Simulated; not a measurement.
# Fe5Y, HSE06: a self-consistent calculation at fixed positions

Program: an electronic-structure code (development build), plane waves with its own PAW datasets. The cell is a known structure type with other elements put in, at an estimated volume. It was generated, and needn't be a real material.

## Input

Lengths are in Å, energies in eV and positions fractional. Keys for the starting density, mixing and convergence are left out.

```yaml
crystal:
  lattice:
    - [4.97074367, 0.0, 0.0]
    - [-2.48537233, 4.30479333, 0.0]
    - [0.0, 0.0, 3.99912578]
  atoms:
    - { symbol: Fe, position: [0.3333, 0.6667, 0.0], spin: 4.0 }
    - { symbol: Fe, position: [0.6666, 0.3333, 0.0], spin: 4.0 }
    - { symbol: "Y", position: [0.0, 0.0, 0.0] }
    - { symbol: Fe, position: [0.5, 0.0, 0.5], spin: 4.0 }
    - { symbol: Fe, position: [0.5, 0.5, 0.5], spin: 4.0 }
    - { symbol: Fe, position: [0.0, 0.5, 0.5], spin: 4.0 }
kpoints:
  mp_grid: { grid: [4, 4, 5], shift: [0, 0, 0] }
magnetization:
  spin_polarized: true
scf:
  occupations: { method: fermi_dirac }
hamiltonian:
  pseudopotentials: { kind: paw }
  xc: hse06
basis:
  ecutwfc: 420
```

## Result

- Free energy: -26245.8213 eV per cell, -4374.3036 eV per atom (its zero depends on the PAW datasets)
- Energy extrapolated to zero smearing: -26245.7756 eV per cell
- Valence electrons: 91
- k-points at the start of the run: 21
- Spin: collinear
- Total spin moment of the cell: about 12.3 μB

Electrons near each atom are the smooth valence density's integral over a sphere (radii in Å: Fe 1.40, Y 1.40). The spheres may overlap, only waves up to 11 Å⁻¹ are summed, and the values aren't ionic charges. The spin moments are the program's own, from other spheres that don't overlap.

| Atom | Electrons | Spin moment, μB |
|---|---|---|
| Fe 1 | 15.93 | 2.86 |
| Fe 2 | 15.93 | 2.86 |
| Y 3 | 9.00 | -0.47 |
| Fe 4 | 15.94 | 2.91 |
| Fe 5 | 15.92 | 2.95 |
| Fe 6 | 15.92 | 2.95 |

Long-wave Fourier components of the smooth valence density, as its integral over the cell times exp(-iG·r), in electrons:

| h k l | d, Å | Re | Im |
|---|---|---|---|
| 0 1 0 | 4.305 | -19.5 | 0.00 |
| 1 0 0 | 4.305 | -19.5 | 0.00 |
| 1 -1 0 | 4.305 | -19.5 | 0.00 |
| 0 0 1 | 3.999 | -6.06 | 0.00 |
| 0 1 1 | 2.930 | 5.15 | 0.00 |
| 0 1 -1 | 2.930 | 5.15 | 0.00 |
| 1 0 1 | 2.930 | 5.16 | 0.00 |
| 1 0 -1 | 2.930 | 5.16 | 0.00 |
| 1 -1 1 | 2.930 | 5.16 | 0.00 |
| 1 -1 -1 | 2.930 | 5.16 | 0.00 |
| 1 1 0 | 2.485 | 14.3 | 0.01 |
| 1 -2 0 | 2.485 | 14.3 | 0.01 |
| 2 -1 0 | 2.485 | 14.3 | 0.01 |
| 0 2 0 | 2.152 | 21.1 | 0.00 |

This state isn't known to be the ground state.
